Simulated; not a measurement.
# Co2F6Tl2, r2SCAN: a self-consistent calculation at fixed positions

Program: an electronic-structure code (development build), plane waves with its own PAW datasets. The cell is a known structure type with other elements put in, at an estimated volume. It was generated, and needn't be a real material.

## Input

Lengths are in Å, energies in eV and positions fractional. Keys for the starting density, mixing and convergence are left out.

```yaml
crystal:
  lattice:
    - [4.11581359, 0.0, 0.0]
    - [0.0, 4.11581359, 0.0]
    - [0.0, 0.0, 8.23162719]
  symmetry: { detect: false, time_reversal: true }
  atoms:
    - { symbol: Co, position: [0.0, 0.0, 0.0], spin: 3.0 }
    - { symbol: Co, position: [0.0, 0.0, 0.5], spin: -3.0 }
    - { symbol: F, position: [0.5, 0.0, 0.0] }
    - { symbol: F, position: [0.5, 0.0, 0.5] }
    - { symbol: F, position: [0.0, 0.5, 0.0] }
    - { symbol: F, position: [0.0, 0.5, 0.5] }
    - { symbol: F, position: [0.0, 0.0, 0.25] }
    - { symbol: F, position: [0.0, 0.0, 0.75] }
    - { symbol: Tl, position: [0.5, 0.5, 0.25] }
    - { symbol: Tl, position: [0.5, 0.5, 0.75] }
kpoints:
  mp_grid: { grid: [5, 5, 3], shift: [0.5, 0.5, 0.0] }
magnetization:
  spin_polarized: true
scf:
  occupations: { method: fermi_dirac, width: 0.0227 }
hamiltonian:
  pseudopotentials: { kind: paw }
  xc: r2scan
basis:
  ecutwfc: 500
```

## Result

- Free energy: -38042.6927 eV per cell, -3804.2693 eV per atom (its zero depends on the PAW datasets)
- Energy extrapolated to zero smearing: -38042.6927 eV per cell
- Valence electrons: 102
- k-points at the start of the run: 38
- Spin: collinear
- Total spin moment of the cell: about 0.0 μB

Electrons near each atom are the smooth valence density's integral over a sphere (radii in Å: Co 1.39, F 0.96, Tl 1.40). The spheres may overlap, only waves up to 11 Å⁻¹ are summed, and the values aren't ionic charges. The spin moments are the program's own, from other spheres that don't overlap.

| Atom | Electrons | Spin moment, μB |
|---|---|---|
| Co 1 | 16.28 | 2.63 |
| Co 2 | 16.28 | -2.63 |
| F 3 | 6.73 | 0.06 |
| F 4 | 6.73 | -0.06 |
| F 5 | 6.73 | 0.06 |
| F 6 | 6.73 | -0.06 |
| F 7 | 6.73 | 0.00 |
| F 8 | 6.73 | 0.00 |
| Tl 9 | 11.12 | 0.00 |
| Tl 10 | 11.12 | 0.00 |

Long-wave Fourier components of the smooth valence density, as its integral over the cell times exp(-iG·r), in electrons:

| h k l | d, Å | Re | Im |
|---|---|---|---|
| 0 0 2 | 4.116 | 22.4 | 0.00 |
| 0 1 0 | 4.116 | 22.4 | 0.00 |
| 1 0 0 | 4.116 | 22.4 | 0.00 |
| 0 1 1 | 3.681 | -0.02 | 0.00 |
| 0 1 -1 | 3.681 | 0.02 | 0.00 |
| 0 1 2 | 2.910 | 27.0 | 0.00 |
| 0 1 -2 | 2.910 | 27.0 | 0.00 |
| 1 0 2 | 2.910 | 27.0 | 0.00 |
| 1 0 -2 | 2.910 | 27.1 | 0.00 |
| 1 1 0 | 2.910 | 27.0 | 0.00 |
| 1 -1 0 | 2.910 | 27.0 | 0.00 |
| 1 1 1 | 2.744 | 0.03 | 0.00 |
| 1 1 -1 | 2.744 | 0.05 | 0.00 |
| 1 -1 1 | 2.744 | -0.03 | 0.00 |

This state isn't known to be the ground state.
